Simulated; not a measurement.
# NiAu, PBE: a self-consistent calculation at fixed positions

Program: an electronic-structure code (development build), plane waves with its own PAW datasets. The cell is a known structure type with other elements put in, then strained and with its atoms displaced. It was generated, and needn't be a real material.

## Input

Lengths are in Å, energies in eV and positions fractional. Keys for the starting density, mixing and convergence are left out.

```yaml
crystal:
  lattice:
    - [3.161494, 0.055246, -0.004102]
    - [0.055246, 3.14711, 0.044447]
    - [-0.004102, 0.044447, 3.195141]
  atoms:
    - { symbol: Ni, position: [0.497902, 0.534276, 0.520481] }
    - { symbol: Au, position: [0.988529, 0.004447, 0.994319] }
kpoints:
  mp_grid: { grid: [6, 6, 6], shift: [0.0, 0.5, 0.0] }
magnetization:
  spin_polarized: false
scf:
  occupations: { method: fermi_dirac }
  lower_state_search: "off"
hamiltonian:
  pseudopotentials: { kind: paw }
  xc: pbe
basis:
  ecutwfc: 420
```

## Result

- Free energy: -18988.7140 eV per cell, -9494.3570 eV per atom (its zero depends on the PAW datasets)
- Energy extrapolated to zero smearing: -18988.6683 eV per cell
- Valence electrons: 37
- k-points at the start of the run: 108
- Spin: not polarised

Electrons near each atom are the smooth valence density's integral over a sphere (radii in Å: Ni 1.38, Au 1.40). The spheres may overlap, only waves up to 11 Å⁻¹ are summed, and the values aren't ionic charges.

| Atom | Electrons |
|---|---|
| Ni 1 | 17.41 |
| Au 2 | 17.81 |

Long-wave Fourier components of the smooth valence density, as its integral over the cell times exp(-iG·r), in electrons:

| h k l | d, Å | Re | Im |
|---|---|---|---|
| 0 0 1 | 3.194 | -1.55 | 2.24 |
| 1 0 0 | 3.160 | -1.73 | 0.70 |
| 0 1 0 | 3.145 | -1.39 | 2.64 |
| 0 1 1 | 2.273 | 19.4 | -3.83 |
| 1 1 0 | 2.269 | 19.8 | -1.94 |
| 1 0 -1 | 2.250 | 19.8 | 1.93 |
| 1 0 1 | 2.243 | 19.7 | -0.42 |
| 0 1 -1 | 2.210 | 19.5 | -1.50 |
| 1 -1 0 | 2.191 | 19.0 | 3.36 |
| 1 1 1 | 1.866 | -3.16 | 3.71 |
| 1 1 -1 | 1.835 | -3.70 | 0.77 |
| 1 -1 -1 | 1.825 | -3.14 | -3.01 |
| 1 -1 1 | 1.789 | -3.80 | -0.18 |
| 0 0 2 | 1.597 | 12.7 | -1.84 |

This state isn't known to be the ground state.
